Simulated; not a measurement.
# Sn2Se2O8, PBE: a self-consistent calculation at fixed positions

Program: an electronic-structure code (development build), plane waves with its own PAW datasets. The cell is a known structure type with other elements put in, at an estimated volume. It was generated, and needn't be a real material.

## Input

Lengths are in Å, energies in eV and positions fractional. Keys for the starting density, mixing and convergence are left out.

```yaml
crystal:
  lattice:
    - [0.0, 4.754224, 0.0]
    - [5.203113, 0.0, 0.0]
    - [-1.636152, 2.377112, -5.705982]
  atoms:
    - { symbol: Sn, position: [0.74139, 0.25, 0.0] }
    - { symbol: Sn, position: [0.25861, 0.75, 0.0] }
    - { symbol: Se, position: [0.0, 0.5, 0.5] }
    - { symbol: Se, position: [0.5, 0.0, 0.5] }
    - { symbol: O, position: [0.0144, 0.4392, 0.2068] }
    - { symbol: O, position: [0.2212, 0.0608, 0.7932] }
    - { symbol: O, position: [0.9856, 0.5608, 0.7932] }
    - { symbol: O, position: [0.7788, 0.9392, 0.2068] }
    - { symbol: O, position: [0.7476, 0.8255, 0.6056] }
    - { symbol: O, position: [0.3532, 0.6745, 0.3944] }
    - { symbol: O, position: [0.2524, 0.1745, 0.3944] }
    - { symbol: O, position: [0.6468, 0.3255, 0.6056] }
kpoints:
  mp_grid: { grid: [4, 4, 3], shift: [0.0, 0.0, 0.0] }
magnetization:
  spin_polarized: false
scf:
  occupations: { method: gaussian, width: 0.2717 }
  lower_state_search: "off"
hamiltonian:
  pseudopotentials: { kind: paw }
  xc: pbe
basis:
  ecutwfc: 420
```

## Result

- Free energy: -27513.2670 eV per cell, -2292.7723 eV per atom (its zero depends on the PAW datasets)
- Energy extrapolated to zero smearing: -27513.2398 eV per cell
- Valence electrons: 108
- k-points at the start of the run: 26
- Spin: not polarised

Electrons near each atom are the smooth valence density's integral over a sphere (radii in Å: Sn 1.40, Se 1.40, O 0.95). The spheres may overlap, only waves up to 11 Å⁻¹ are summed, and the values aren't ionic charges.

| Atom | Electrons |
|---|---|
| Sn 1 | 12.07 |
| Sn 2 | 12.07 |
| Se 3 | 16.69 |
| Se 4 | 16.69 |
| O 5 | 5.71 |
| O 6 | 5.71 |
| O 7 | 5.71 |
| O 8 | 5.71 |
| O 9 | 5.69 |
| O 10 | 5.69 |
| O 11 | 5.69 |
| O 12 | 5.69 |

Long-wave Fourier components of the smooth valence density, as its integral over the cell times exp(-iG·r), in electrons:

| h k l | d, Å | Re | Im |
|---|---|---|---|
| 0 0 1 | 5.706 | -15.9 | 0.00 |
| 1 0 0 | 4.389 | 4.60 | 0.00 |
| 1 0 1 | 4.389 | 4.60 | 0.00 |
| 1 1 0 | 3.487 | -15.1 | 0.00 |
| 1 -1 1 | 3.487 | 15.1 | 0.00 |
| 1 1 1 | 3.138 | 37.4 | 0.00 |
| 1 -1 0 | 3.138 | -37.4 | 0.00 |
| 1 0 2 | 2.970 | 8.10 | 0.00 |
| 1 0 -1 | 2.970 | 8.10 | 0.00 |
| 0 0 2 | 2.853 | 25.1 | 0.00 |
| 1 1 -1 | 2.836 | 29.8 | 0.00 |
| 1 -1 2 | 2.836 | -29.8 | 0.00 |
| 0 2 -1 | 2.565 | -25.4 | 0.00 |
| 0 2 0 | 2.501 | 7.05 | 0.00 |

This state isn't known to be the ground state.
